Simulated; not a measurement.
# Lu3Cd, r2SCAN: a self-consistent calculation at fixed positions

Program: an electronic-structure code (development build), plane waves with its own PAW datasets. The cell is a crystal's, with a point defect. It was generated, and needn't be a real material.

## Input

Lengths are in Å, energies in eV and positions fractional. Keys for the starting density, mixing and convergence are left out.

```yaml
crystal:
  lattice:
    - [5.729785, 0.008181, -0.022664]
    - [0.008181, 5.82785, 0.024141]
    - [-0.022664, 0.024141, 5.765026]
  atoms:
    - { symbol: Lu, position: [0.018505, 0.001786, 0.003419] }
    - { symbol: Cd, position: [0.490906, 0.006158, 0.503411] }
    - { symbol: Lu, position: [0.993988, 0.513412, 0.500905] }
    - { symbol: Lu, position: [0.505967, 0.511598, 0.009965] }
kpoints:
  mp_grid: { grid: [3, 3, 3], shift: [0.5, 0.0, 0.5] }
magnetization:
  spin_polarized: false
scf:
  occupations: { method: fermi_dirac }
  lower_state_search: "off"
hamiltonian:
  pseudopotentials: { kind: paw }
  xc: r2scan
basis:
  ecutwfc: 500
```

## Result

- Free energy: -52495.3347 eV per cell, -13123.8337 eV per atom (its zero depends on the PAW datasets)
- Energy extrapolated to zero smearing: -52495.2331 eV per cell
- Valence electrons: 95
- k-points at the start of the run: 14
- Spin: not polarised

Electrons near each atom are the smooth valence density's integral over a sphere (radii in Å: Lu 1.40, Cd 1.40). The spheres may overlap, only waves up to 11 Å⁻¹ are summed, and the values aren't ionic charges.

| Atom | Electrons |
|---|---|
| Lu 1 | 22.48 |
| Cd 2 | 18.49 |
| Lu 3 | 22.48 |
| Lu 4 | 22.48 |

Long-wave Fourier components of the smooth valence density, as its integral over the cell times exp(-iG·r), in electrons:

| h k l | d, Å | Re | Im |
|---|---|---|---|
| 0 1 0 | 5.828 | -4.06 | 2.54 |
| 0 0 1 | 5.765 | 4.14 | -1.35 |
| 1 0 0 | 5.730 | 4.05 | -1.91 |
| 0 1 1 | 4.116 | 3.82 | 1.23 |
| 1 1 0 | 4.092 | 3.43 | -4.04 |
| 0 1 -1 | 4.081 | 3.62 | -0.86 |
| 1 0 -1 | 4.080 | -3.80 | -1.96 |
| 1 -1 0 | 4.080 | 3.78 | -5.30 |
| 1 0 1 | 4.048 | -3.76 | -0.81 |
| 1 -1 -1 | 3.348 | 68.0 | 4.23 |
| 1 1 1 | 3.337 | 67.7 | -6.74 |
| 1 1 -1 | 3.336 | 68.1 | -2.92 |
| 1 -1 1 | 3.312 | 67.7 | 0.39 |
| 0 2 0 | 2.914 | 63.0 | -6.66 |

This state isn't known to be the ground state.
